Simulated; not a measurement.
# Zr2N2, PBE: a self-consistent calculation at fixed positions

Program: an electronic-structure code (development build), plane waves with its own PAW datasets. The cell is strained, with displaced atoms. It was generated, and needn't be a real material.

## Input

Lengths are in Å, energies in eV and positions fractional. Keys for the starting density, mixing and convergence are left out.

```yaml
crystal:
  lattice:
    - [-2.204072, -0.000176, 2.205794]
    - [2.215203, 0.023167, 2.216925]
    - [0.023343, 4.435545, 0.022992]
  atoms:
    - { symbol: Zr, position: [0.007942, 0.994884, 0.013335] }
    - { symbol: Zr, position: [0.494682, 0.490996, 0.4942] }
    - { symbol: "N", position: [0.00206, 0.999623, 0.504828] }
    - { symbol: "N", position: [0.501107, 0.492476, 0.003983] }
kpoints:
  mp_grid: { grid: [6, 6, 4], shift: [0.0, 0.5, 0.5] }
magnetization:
  spin_polarized: false
scf:
  occupations: { method: fermi_dirac }
  lower_state_search: "off"
hamiltonian:
  pseudopotentials: { kind: paw }
  xc: pbe
basis:
  ecutwfc: 420
```

## Result

- Free energy: -9142.0341 eV per cell, -2285.5085 eV per atom (its zero depends on the PAW datasets)
- Energy extrapolated to zero smearing: -9142.0158 eV per cell
- Valence electrons: 34
- k-points at the start of the run: 72
- Spin: not polarised

Electrons near each atom are the smooth valence density's integral over a sphere (radii in Å: Zr 1.40, N 1.02). The spheres may overlap, only waves up to 11 Å⁻¹ are summed, and the values aren't ionic charges.

| Atom | Electrons |
|---|---|
| Zr 1 | 10.68 |
| Zr 2 | 10.68 |
| N 3 | 5.12 |
| N 4 | 5.12 |

Long-wave Fourier components of the smooth valence density, as its integral over the cell times exp(-iG·r), in electrons:

| h k l | d, Å | Re | Im |
|---|---|---|---|
| 0 0 1 | 4.435 | -0.02 | -1.01 |
| 0 1 0 | 3.134 | 0.01 | -0.32 |
| 1 0 0 | 3.118 | 0.00 | -0.55 |
| 0 1 1 | 2.577 | 3.78 | 0.22 |
| 1 0 -1 | 2.551 | 3.72 | 0.04 |
| 1 0 1 | 2.551 | 3.67 | -0.08 |
| 0 1 -1 | 2.542 | 3.67 | 0.34 |
| 0 0 2 | 2.218 | 12.7 | -0.64 |
| 1 1 0 | 2.211 | 12.6 | 0.35 |
| 1 -1 0 | 2.209 | 12.6 | -0.57 |
| 1 1 1 | 1.987 | 0.01 | -0.59 |
| 1 -1 -1 | 1.986 | 0.00 | 0.11 |
| 1 1 -1 | 1.971 | -0.01 | 0.15 |
| 1 -1 1 | 1.970 | -0.05 | -0.62 |

This state isn't known to be the ground state.
